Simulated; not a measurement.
# CsHgF3, r2SCAN0: a self-consistent calculation at fixed positions

Program: an electronic-structure code (development build), plane waves with its own PAW datasets. The cell matches entry 1527533 of the Crystallography Open Database, at 1.025 times its volume per atom.

## Input

Lengths are in Å, energies in eV and positions fractional. Keys for the starting density, mixing and convergence are left out.

```yaml
crystal:
  lattice:
    - [4.607108, 0.0, 0.0]
    - [0.0, 4.607108, 0.0]
    - [0.0, 0.0, 4.607108]
  atoms:
    - { symbol: Cs, position: [0.0, 0.0, 0.0] }
    - { symbol: Hg, position: [0.5, 0.5, 0.5] }
    - { symbol: F, position: [0.0, 0.5, 0.5] }
    - { symbol: F, position: [0.5, 0.0, 0.5] }
    - { symbol: F, position: [0.5, 0.5, 0.0] }
kpoints:
  mp_grid: { grid: [2, 2, 2], shift: [0, 0, 0] }
magnetization:
  spin_polarized: false
scf:
  occupations: { method: methfessel_paxton, width: 0.038 }
hamiltonian:
  pseudopotentials: { kind: paw }
  xc: r2scan0
basis:
  ecutwfc: 500
```

## Result

The hybrid ran on the mesh above. Its free energy and density were then corrected to a 4×4×4 mesh, by adding the change that an r2SCAN run showed between the two meshes.

- Free energy: -21941.4586 eV per cell, -4388.2917 eV per atom (its zero depends on the PAW datasets)
- Valence electrons: 50
- k-points at the start of the run: 4
- Spin: not polarised

Electrons near each atom are the smooth valence density's integral over a sphere (radii in Å: Cs 1.40, Hg 1.40, F 0.96). The spheres may overlap, only waves up to 11 Å⁻¹ are summed, and the values aren't ionic charges.

| Atom | Electrons |
|---|---|
| Cs 1 | 6.68 |
| Hg 2 | 18.31 |
| F 3 | 6.72 |
| F 4 | 6.72 |
| F 5 | 6.72 |

Long-wave Fourier components of the smooth valence density, as its integral over the cell times exp(-iG·r), in electrons:

| h k l | d, Å | Re | Im |
|---|---|---|---|
| 0 0 1 | 4.607 | -17.0 | 0.00 |
| 0 1 0 | 4.607 | -17.0 | 0.00 |
| 1 0 0 | 4.607 | -17.0 | 0.00 |
| 0 1 1 | 3.258 | 11.0 | 0.00 |
| 0 1 -1 | 3.258 | 11.0 | 0.00 |
| 1 0 1 | 3.258 | 11.0 | 0.00 |
| 1 0 -1 | 3.258 | 11.0 | 0.00 |
| 1 1 0 | 3.258 | 11.0 | 0.00 |
| 1 -1 0 | 3.258 | 11.0 | 0.00 |
| 1 1 1 | 2.660 | 6.46 | 0.00 |
| 1 1 -1 | 2.660 | 6.46 | 0.00 |
| 1 -1 1 | 2.660 | 6.46 | 0.00 |
| 1 -1 -1 | 2.660 | 6.46 | 0.00 |
| 0 0 2 | 2.304 | 24.9 | 0.00 |

This state isn't known to be the ground state.
